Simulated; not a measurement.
# Co3B2Ce, r2SCAN: a self-consistent calculation at fixed positions

Program: an electronic-structure code (development build), plane waves with its own PAW datasets. The cell matches entry 1510931 of the Crystallography Open Database, at 1.000 times its volume per atom.

## Input

Lengths are in Å, energies in eV and positions fractional. Keys for the starting density, mixing and convergence are left out.

```yaml
crystal:
  lattice:
    - [5.061, 0.0, 0.0]
    - [-2.5305, 4.38295, 0.0]
    - [0.0, 0.0, 3.038]
  atoms:
    - { symbol: Co, position: [0.5, 0.0, 0.5] }
    - { symbol: Co, position: [0.5, 0.5, 0.5] }
    - { symbol: Co, position: [0.0, 0.5, 0.5] }
    - { symbol: B, position: [0.3333, 0.6667, 0.0] }
    - { symbol: B, position: [0.6666, 0.3333, 0.0] }
    - { symbol: Ce, position: [0.0, 0.0, 0.0] }
kpoints:
  mp_grid: { grid: [4, 4, 6], shift: [0.0, 0.0, 0.5] }
magnetization:
  spin_polarized: false
scf:
  occupations: { method: fermi_dirac }
  lower_state_search: "off"
hamiltonian:
  pseudopotentials: { kind: paw }
  xc: r2scan
basis:
  ecutwfc: 500
```

## Result

- Free energy: -22299.7045 eV per cell, -3716.6174 eV per atom (its zero depends on the PAW datasets)
- Energy extrapolated to zero smearing: -22299.6387 eV per cell
- Valence electrons: 69
- k-points at the start of the run: 21
- Spin: not polarised

Electrons near each atom are the smooth valence density's integral over a sphere (radii in Å: Co 1.39, B 1.15, Ce 1.40). The spheres may overlap, only waves up to 11 Å⁻¹ are summed, and the values aren't ionic charges.

| Atom | Electrons |
|---|---|
| Co 1 | 17.34 |
| Co 2 | 17.34 |
| Co 3 | 17.34 |
| B 4 | 2.94 |
| B 5 | 2.94 |
| Ce 6 | 9.41 |

Long-wave Fourier components of the smooth valence density, as its integral over the cell times exp(-iG·r), in electrons:

| h k l | d, Å | Re | Im |
|---|---|---|---|
| 1 0 0 | 4.383 | -9.32 | 0.00 |
| 1 -1 0 | 4.383 | -9.32 | 0.00 |
| 0 1 0 | 4.383 | -9.32 | 0.00 |
| 0 0 1 | 3.038 | -30.7 | 0.00 |
| 2 -1 0 | 2.530 | -6.42 | 0.00 |
| 1 1 0 | 2.530 | -6.42 | 0.00 |
| 1 -2 0 | 2.530 | -6.42 | 0.00 |
| 1 0 1 | 2.497 | 13.4 | 0.00 |
| 1 0 -1 | 2.497 | 13.4 | 0.00 |
| 1 -1 1 | 2.497 | 13.4 | 0.00 |
| 1 -1 -1 | 2.497 | 13.4 | 0.00 |
| 0 1 1 | 2.497 | 13.4 | 0.00 |
| 0 1 -1 | 2.497 | 13.4 | 0.00 |
| 2 0 0 | 2.192 | 32.2 | 0.00 |

This state isn't known to be the ground state.
